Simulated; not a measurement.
# Mn2Fe4O8, BLYP: a self-consistent calculation at fixed positions

Program: an electronic-structure code (development build), plane waves with its own PAW datasets. The cell is strained, with displaced atoms. It was generated, and needn't be a real material.

## Input

Lengths are in Å, energies in eV and positions fractional. Keys for the starting density, mixing and convergence are left out.

```yaml
crystal:
  lattice:
    - [0.111826, 4.108237, 4.154113]
    - [4.172714, -0.006901, 4.272841]
    - [4.146057, 4.200308, 0.019756]
  atoms:
    - { symbol: Mn, position: [0.017859, 0.003005, 0.989593], spin: 4.5 }
    - { symbol: Mn, position: [0.233076, 0.256141, 0.235731], spin: 4.5 }
    - { symbol: Fe, position: [0.653393, 0.610341, 0.625632], spin: 4.0 }
    - { symbol: Fe, position: [0.135425, 0.639986, 0.608761], spin: -4.0 }
    - { symbol: Fe, position: [0.625764, 0.636159, 0.110367], spin: -4.0 }
    - { symbol: Fe, position: [0.615855, 0.121041, 0.628743], spin: -4.0 }
    - { symbol: O, position: [0.37299, 0.377971, 0.40271] }
    - { symbol: O, position: [0.354148, 0.828984, 0.895966] }
    - { symbol: O, position: [0.374627, 0.383168, 0.901547] }
    - { symbol: O, position: [0.885127, 0.356642, 0.87807] }
    - { symbol: O, position: [0.892944, 0.368829, 0.377814] }
    - { symbol: O, position: [0.872238, 0.865404, 0.906315] }
    - { symbol: O, position: [0.377753, 0.892924, 0.381391] }
    - { symbol: O, position: [0.883948, 0.879557, 0.362836] }
kpoints:
  mp_grid: { grid: [4, 4, 4], shift: [0.5, 0.0, 0.5] }
magnetization:
  spin_polarized: true
scf:
  occupations: { method: fermi_dirac }
hamiltonian:
  pseudopotentials: { kind: paw }
  xc: blyp
basis:
  ecutwfc: 420
```

## Result

- Free energy: -30317.5090 eV per cell, -2165.5364 eV per atom (its zero depends on the PAW datasets)
- Energy extrapolated to zero smearing: -30317.3816 eV per cell
- Valence electrons: 142
- k-points at the start of the run: 32
- Spin: collinear
- Total spin moment of the cell: about -10.0 μB

Electrons near each atom are the smooth valence density's integral over a sphere (radii in Å: Mn 1.40, Fe 1.40, O 0.95). The spheres may overlap, only waves up to 11 Å⁻¹ are summed, and the values aren't ionic charges. The spin moments are the program's own, from other spheres that don't overlap.

| Atom | Electrons | Spin moment, μB |
|---|---|---|
| Mn 1 | 16.95 | 1.79 |
| Mn 2 | 16.92 | 1.86 |
| Fe 3 | 15.78 | -3.13 |
| Fe 4 | 15.70 | -3.20 |
| Fe 5 | 15.62 | -3.20 |
| Fe 6 | 15.52 | -3.16 |
| O 7 | 5.72 | -0.20 |
| O 8 | 5.88 | -0.09 |
| O 9 | 5.83 | -0.07 |
| O 10 | 5.78 | -0.10 |
| O 11 | 5.88 | -0.07 |
| O 12 | 5.73 | -0.11 |
| O 13 | 5.73 | -0.11 |
| O 14 | 5.74 | -0.14 |

Long-wave Fourier components of the smooth valence density, as the integral over the cell of the density times exp(-iG·r), in electrons:

| h k l | d, Å | Re | Im |
|---|---|---|---|
| 0 1 0 | 4.853 | -6.79 | 7.67 |
| 1 1 1 | 4.845 | -4.94 | -6.00 |
| 0 0 1 | 4.813 | -4.21 | 6.25 |
| 1 0 0 | 4.673 | -3.43 | 4.47 |
| 1 1 0 | 4.201 | 0.46 | -1.96 |
| 1 0 1 | 4.156 | -2.27 | -2.70 |
| 0 1 1 | 4.101 | 0.54 | -0.01 |
| 0 1 -1 | 2.991 | 19.7 | 1.60 |
| 1 2 1 | 2.985 | 19.6 | -0.30 |
| 1 1 2 | 2.951 | 20.7 | 6.87 |
| 2 1 1 | 2.919 | 20.5 | 4.75 |
| 1 -1 0 | 2.889 | 19.7 | -0.61 |
| 1 0 -1 | 2.886 | 20.1 | 1.08 |
| 1 2 0 | 2.561 | 21.7 | 25.2 |

This state isn't known to be the ground state.
